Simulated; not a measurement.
# Si4Ir4Ca3, r2SCAN: a self-consistent calculation at fixed positions

Program: an electronic-structure code (development build), plane waves with its own PAW datasets. The cell is strained, with displaced atoms. It was generated, and needn't be a real material.

## Input

Lengths are in Å, energies in eV and positions fractional. Keys for the starting density, mixing and convergence are left out.

```yaml
crystal:
  lattice:
    - [-3.820474, 3.648529, 3.692041]
    - [3.844955, -3.71931, 3.787302]
    - [3.764963, 3.663798, -3.762821]
  atoms:
    - { symbol: Si, position: [0.638248, 0.630567, 0.636718] }
    - { symbol: Si, position: [0.365542, 0.000369, 0.006223] }
    - { symbol: Si, position: [0.005802, 0.995701, 0.36927] }
    - { symbol: Si, position: [0.0, 0.352823, 0.99298] }
    - { symbol: Ir, position: [0.271371, 0.273827, 0.262286] }
    - { symbol: Ir, position: [0.725965, 0.005188, 0.002576] }
    - { symbol: Ir, position: [0.004987, 0.010191, 0.737092] }
    - { symbol: Ir, position: [0.004008, 0.718321, 0.006011] }
    - { symbol: Ca, position: [0.999128, 0.505553, 0.511517] }
    - { symbol: Ca, position: [0.483781, 0.990734, 0.499273] }
    - { symbol: Ca, position: [0.488421, 0.496767, 0.001573] }
kpoints:
  mp_grid: { grid: [4, 4, 4], shift: [0.5, 0.5, 0.5] }
magnetization:
  spin_polarized: false
scf:
  occupations: { method: fermi_dirac, width: 0.0258 }
  lower_state_search: "off"
hamiltonian:
  pseudopotentials: { kind: paw }
  xc: r2scan
basis:
  ecutwfc: 500
```

## Result

- Free energy: -55826.3403 eV per cell, -5075.1218 eV per atom (its zero depends on the PAW datasets)
- Energy extrapolated to zero smearing: -55826.3336 eV per cell
- Valence electrons: 114
- k-points at the start of the run: 32
- Spin: not polarised

Electrons near each atom are the smooth valence density's integral over a sphere (radii in Å: Si 1.40, Ir 1.40, Ca 1.40). The spheres may overlap, only waves up to 11 Å⁻¹ are summed, and the values aren't ionic charges.

| Atom | Electrons |
|---|---|
| Si 1 | 3.75 |
| Si 2 | 3.90 |
| Si 3 | 3.73 |
| Si 4 | 4.04 |
| Ir 5 | 16.33 |
| Ir 6 | 16.25 |
| Ir 7 | 16.34 |
| Ir 8 | 16.25 |
| Ca 9 | 8.44 |
| Ca 10 | 8.51 |
| Ca 11 | 8.49 |

Long-wave Fourier components of the smooth valence density, as its integral over the cell times exp(-iG·r), in electrons:

| h k l | d, Å | Re | Im |
|---|---|---|---|
| 0 1 0 | 5.350 | 17.5 | -1.05 |
| 1 0 -1 | 5.317 | 18.5 | -1.45 |
| 1 -1 0 | 5.311 | 16.7 | 0.39 |
| 0 1 -1 | 5.278 | 16.8 | -1.86 |
| 0 0 1 | 5.233 | 20.0 | -0.25 |
| 1 0 0 | 5.178 | 18.2 | -2.22 |
| 1 -1 -1 | 3.805 | 8.69 | 1.55 |
| 1 1 -1 | 3.739 | 6.02 | 1.95 |
| 1 -1 1 | 3.655 | 7.57 | 0.83 |
| 1 -2 0 | 3.109 | -9.79 | 23.0 |
| 0 2 -1 | 3.084 | -10.1 | -22.6 |
| 2 -1 -1 | 3.075 | -8.53 | -22.3 |
| 1 0 -2 | 3.064 | -8.17 | 19.6 |
| 0 1 1 | 3.057 | -7.80 | 18.1 |

This state isn't known to be the ground state.
